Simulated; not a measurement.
# Au4Ni2S4, r2SCAN +U: a self-consistent calculation at fixed positions

Program: an electronic-structure code (development build), plane waves with its own PAW datasets. The cell is a known structure type with other elements put in, then strained and with its atoms displaced. It was generated, and needn't be a real material.

## Input

Lengths are in Å, energies in eV and positions fractional. Keys for the starting density, mixing and convergence are left out.

```yaml
crystal:
  lattice:
    - [3.829702, 0.022747, -0.025084]
    - [0.045078, 7.629572, 0.193042]
    - [-1.875814, 0.140765, 6.200272]
  atoms:
    - { symbol: Au, position: [0.618082, 0.118921, 0.389282] }
    - { symbol: Au, position: [0.336388, 0.665342, 0.119624] }
    - { symbol: Au, position: [0.350228, 0.873876, 0.570122] }
    - { symbol: Au, position: [0.650652, 0.362928, 0.907315] }
    - { symbol: Ni, position: [0.004343, 0.959464, 0.979038] }
    - { symbol: Ni, position: [0.945201, 0.498994, 0.517414] }
    - { symbol: S, position: [0.244736, 0.420061, 0.253778] }
    - { symbol: S, position: [0.741627, 0.880523, 0.282352] }
    - { symbol: S, position: [0.811939, 0.616073, 0.780061] }
    - { symbol: S, position: [0.205877, 0.09746, 0.717924] }
kpoints:
  mp_grid: { grid: [5, 3, 3], shift: [0.0, 0.0, 0.0] }
magnetization:
  spin_polarized: false
scf:
  occupations: { method: fermi_dirac }
  lower_state_search: "off"
hamiltonian:
  pseudopotentials: { kind: paw }
  xc: r2scan
  hubbard:
    projectors: all-electron-ortho-atomic
    sites: [{ species: Ni, l: d, u_eff: 5.69 }]
basis:
  ecutwfc: 500
```

## Result

- Free energy: -67958.2038 eV per cell, -6795.8204 eV per atom (its zero depends on the PAW datasets)
- Energy extrapolated to zero smearing: -67958.1195 eV per cell
- Valence electrons: 136
- k-points at the start of the run: 23
- Spin: not polarised

Electrons near each atom are the smooth valence density's integral over a sphere (radii in Å: Au 1.40, Ni 1.38, S 1.32). The spheres may overlap, only waves up to 11 Å⁻¹ are summed, and the values aren't ionic charges.

| Atom | Electrons |
|---|---|
| Au 1 | 18.17 |
| Au 2 | 18.22 |
| Au 3 | 18.16 |
| Au 4 | 17.85 |
| Ni 5 | 17.34 |
| Ni 6 | 17.41 |
| S 7 | 5.60 |
| S 8 | 5.85 |
| S 9 | 5.56 |
| S 10 | 5.58 |

Eigenvalues of the Hubbard occupation matrices (for one spin):

- Ni 5 3d: 0.52 0.97 0.98 0.99 0.99
- Ni 6 3d: 0.52 0.98 0.98 0.98 0.99

Long-wave Fourier components of the smooth valence density, as its integral over the cell times exp(-iG·r), in electrons:

| h k l | d, Å | Re | Im |
|---|---|---|---|
| 0 1 0 | 7.622 | 3.88 | 8.07 |
| 0 0 1 | 6.182 | -2.96 | -1.85 |
| 0 1 1 | 4.923 | 0.40 | 1.04 |
| 0 1 -1 | 4.688 | -7.28 | 4.14 |
| 0 2 0 | 3.811 | 23.9 | 8.82 |
| 1 0 -1 | 3.659 | 7.95 | -10.2 |
| 1 0 0 | 3.657 | -2.03 | 2.01 |
| 1 1 0 | 3.331 | 19.5 | -2.32 |
| 0 2 1 | 3.319 | -26.6 | 11.9 |
| 1 -1 -1 | 3.303 | 14.6 | -5.92 |
| 1 1 -1 | 3.294 | 23.2 | 8.15 |
| 1 -1 0 | 3.265 | -27.1 | -11.5 |
| 0 2 -1 | 3.174 | 9.06 | 1.58 |
| 0 0 2 | 3.091 | 31.8 | 3.34 |

This state isn't known to be the ground state.
